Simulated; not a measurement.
# S4RuInCd, a composed functional: a self-consistent calculation at fixed positions

Program: an electronic-structure code (development build), plane waves with its own PAW datasets. The cell is a known structure type with other elements put in, at an estimated volume. It was generated, and needn't be a real material.

## Input

Lengths are in Å, energies in eV and positions fractional. Keys for the starting density, mixing and convergence are left out.

```yaml
crystal:
  lattice:
    - [3.845786, 0.0, 0.0]
    - [-1.922893, 3.330549, 0.0]
    - [0.0, 0.0, 12.500033]
  atoms:
    - { symbol: S, position: [0.0, 0.0, 0.342] }
    - { symbol: S, position: [0.3333, 0.6667, 0.102] }
    - { symbol: Ru, position: [0.3333, 0.6667, 0.286] }
    - { symbol: In, position: [0.3333, 0.6667, 0.804] }
    - { symbol: Cd, position: [0.0, 0.0, 0.537] }
    - { symbol: S, position: [0.6667, 0.3333, 0.923] }
    - { symbol: S, position: [0.3333, 0.6667, 0.611] }
kpoints:
  mp_grid: { grid: [3, 3, 1], shift: [0, 0, 0] }
magnetization:
  spin_polarized: false
scf:
  occupations: { method: methfessel_paxton, width: 0.0546 }
hamiltonian:
  pseudopotentials: { kind: paw }
  xc: { exchange: pbesol, correlation: pbesol, exx: { coeff: 0.125 } }
basis:
  ecutwfc: 420
```

## Result

The hybrid ran on the mesh above. Its free energy and density were then corrected to a 5×5×2 mesh, by adding the change that a PBEsol run showed between the two meshes.

- Free energy: -23109.4475 eV per cell, -3301.3496 eV per atom (its zero depends on the PAW datasets)
- Valence electrons: 73
- k-points at the start of the run: 4
- Spin: not polarised

Electrons near each atom are the smooth valence density's integral over a sphere (radii in Å: S 1.32, Ru 1.40, In 1.40, Cd 1.40). The spheres may overlap, only waves up to 11 Å⁻¹ are summed, and the values aren't ionic charges.

| Atom | Electrons |
|---|---|
| S 1 | 5.59 |
| S 2 | 5.05 |
| Ru 3 | 15.20 |
| In 4 | 11.42 |
| Cd 5 | 19.00 |
| S 6 | 5.08 |
| S 7 | 5.56 |

Long-wave Fourier components of the smooth valence density, as its integral over the cell times exp(-iG·r), in electrons:

| h k l | d, Å | Re | Im |
|---|---|---|---|
| 0 0 1 | 12.500 | -16.0 | -0.79 |
| 0 0 2 | 6.250 | -2.13 | 3.99 |
| 0 0 3 | 4.167 | -7.84 | 17.6 |
| 1 0 0 | 3.330 | 3.48 | -18.8 |
| 0 1 0 | 3.330 | 3.48 | 18.8 |
| 1 -1 0 | 3.330 | 3.48 | 18.7 |
| 1 0 1 | 3.218 | -19.8 | 3.13 |
| 1 0 -1 | 3.218 | -13.6 | 0.64 |
| 0 1 1 | 3.218 | -13.6 | -0.64 |
| 0 1 -1 | 3.218 | -19.8 | -3.13 |
| 1 -1 1 | 3.218 | -13.6 | -0.66 |
| 1 -1 -1 | 3.218 | -19.8 | -3.14 |
| 0 0 4 | 3.125 | 7.89 | -28.5 |
| 1 0 2 | 2.939 | 18.4 | 5.84 |

This state isn't known to be the ground state.
